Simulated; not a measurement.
# Zn3Ti, PBEsol with spin-orbit coupling: a self-consistent calculation at fixed positions

Program: an electronic-structure code (development build), plane waves with its own PAW datasets. The cell is strained, with displaced atoms. It was generated, and needn't be a real material.

## Input

Lengths are in Å, energies in eV and positions fractional. Keys for the starting density, mixing and convergence are left out.

```yaml
crystal:
  lattice:
    - [3.896599, 0.018619, -0.010116]
    - [0.018619, 3.810262, -0.008655]
    - [-0.010116, -0.008655, 3.832251]
  atoms:
    - { symbol: Zn, position: [0.050192, 0.480096, 0.490453] }
    - { symbol: Zn, position: [0.480824, 0.044265, 0.571291] }
    - { symbol: Zn, position: [0.498477, 0.512227, 0.017359] }
    - { symbol: Ti, position: [0.034592, 0.936437, 0.003436], spin: 1, spin_axis: [-0.00264, -0.00226, 0.99999] }
kpoints:
  mp_grid: { grid: [5, 5, 5], shift: [0.0, 0.5, 0.0] }
magnetization:
  noncollinear: true
  spin_orbit: true
scf:
  occupations: { method: fermi_dirac }
hamiltonian:
  pseudopotentials: { kind: paw_fr }
  xc: pbesol
basis:
  ecutwfc: 420
```

## Result

- Free energy: -12316.9495 eV per cell, -3079.2374 eV per atom (its zero depends on the PAW datasets)
- Energy extrapolated to zero smearing: -12316.9021 eV per cell
- Valence electrons: 48
- k-points at the start of the run: 125
- Spin: spinor wavefunctions, with every site's spin moment under 0.01 μB

Electrons near each atom are the smooth valence density's integral over a sphere (radii in Å: Zn 1.40, Ti 1.40). The spheres may overlap, only waves up to 11 Å⁻¹ are summed, and the values aren't ionic charges.

| Atom | Electrons |
|---|---|
| Zn 1 | 11.63 |
| Zn 2 | 11.62 |
| Zn 3 | 11.66 |
| Ti 4 | 11.03 |

Long-wave Fourier components of the smooth valence density, as its integral over the cell times exp(-iG·r), in electrons:

| h k l | d, Å | Re | Im |
|---|---|---|---|
| 1 0 0 | 3.896 | -1.41 | -6.13 |
| 0 0 1 | 3.832 | 0.06 | 2.34 |
| 0 1 0 | 3.810 | -1.81 | 0.33 |
| 1 0 -1 | 2.739 | -2.08 | 4.99 |
| 1 1 0 | 2.737 | -1.17 | 3.43 |
| 1 0 1 | 2.725 | -1.61 | -1.36 |
| 1 -1 0 | 2.711 | -1.18 | -2.88 |
| 0 1 -1 | 2.708 | -1.79 | 1.62 |
| 0 1 1 | 2.696 | 0.24 | 10.7 |
| 1 1 -1 | 2.235 | 25.6 | 1.66 |
| 1 1 1 | 2.220 | 24.6 | -5.16 |
| 1 -1 -1 | 2.214 | 21.7 | 0.18 |
| 1 -1 1 | 2.213 | 24.4 | -6.23 |
| 2 0 0 | 1.948 | 21.4 | -4.02 |

This state isn't known to be the ground state.
